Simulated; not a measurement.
# O6LuSr2Ni, r2SCAN: a self-consistent calculation at fixed positions

Program: an electronic-structure code (development build), plane waves with its own PAW datasets. The cell is a known structure type with other elements put in, at an estimated volume. It was generated, and needn't be a real material.

## Input

Lengths are in Å, energies in eV and positions fractional. Keys for the starting density, mixing and convergence are left out.

```yaml
crystal:
  lattice:
    - [0.0, 5.759087, 0.0]
    - [5.759087, 0.0, 0.0]
    - [2.879543, 2.879543, -4.100361]
  atoms:
    - { symbol: O, position: [0.227, 0.289, 0.0] }
    - { symbol: O, position: [0.289, 0.773, 0.0] }
    - { symbol: O, position: [0.773, 0.711, 0.0] }
    - { symbol: O, position: [0.711, 0.227, 0.0] }
    - { symbol: O, position: [0.255, 0.255, 0.49] }
    - { symbol: O, position: [0.745, 0.745, 0.51] }
    - { symbol: Lu, position: [0.5, 0.5, 0.0] }
    - { symbol: Sr, position: [0.75, 0.25, 0.5] }
    - { symbol: Sr, position: [0.25, 0.75, 0.5] }
    - { symbol: Ni, position: [0.0, 0.0, 0.0] }
kpoints:
  mp_grid: { grid: [4, 4, 5], shift: [0.5, 0.5, 0.0] }
magnetization:
  spin_polarized: false
scf:
  occupations: { method: fermi_dirac }
  lower_state_search: "off"
hamiltonian:
  pseudopotentials: { kind: paw }
  xc: r2scan
basis:
  ecutwfc: 500
```

## Result

- Free energy: -31116.8483 eV per cell, -3111.6848 eV per atom (its zero depends on the PAW datasets)
- Energy extrapolated to zero smearing: -31116.7362 eV per cell
- Valence electrons: 99
- k-points at the start of the run: 40
- Spin: not polarised

Electrons near each atom are the smooth valence density's integral over a sphere (radii in Å: O 0.95, Lu 1.40, Sr 1.40, Ni 1.38). The spheres may overlap, only waves up to 11 Å⁻¹ are summed, and the values aren't ionic charges.

| Atom | Electrons |
|---|---|
| O 1 | 5.64 |
| O 2 | 5.64 |
| O 3 | 5.64 |
| O 4 | 5.64 |
| O 5 | 5.64 |
| O 6 | 5.64 |
| Lu 7 | 24.13 |
| Sr 8 | 7.97 |
| Sr 9 | 7.97 |
| Ni 10 | 17.40 |

Long-wave Fourier components of the smooth valence density, as its integral over the cell times exp(-iG·r), in electrons:

| h k l | d, Å | Re | Im |
|---|---|---|---|
| 0 1 0 | 4.713 | -6.68 | 0.00 |
| 0 1 1 | 4.713 | -6.68 | 0.00 |
| 1 0 0 | 4.713 | -6.68 | 0.00 |
| 1 0 1 | 4.713 | -6.68 | 0.00 |
| 0 0 1 | 4.100 | 33.0 | 0.00 |
| 1 -1 0 | 4.072 | 32.2 | 0.00 |
| 1 1 1 | 4.072 | 32.2 | 0.00 |
| 1 -1 -1 | 2.889 | 29.3 | 0.00 |
| 1 1 0 | 2.889 | 29.3 | 0.00 |
| 1 1 2 | 2.889 | 29.3 | 0.00 |
| 1 -1 1 | 2.889 | 29.3 | 0.00 |
| 0 2 1 | 2.880 | 31.3 | 0.00 |
| 2 0 1 | 2.880 | 31.3 | 0.00 |
| 1 0 -1 | 2.470 | -3.06 | 0.00 |

This state isn't known to be the ground state.
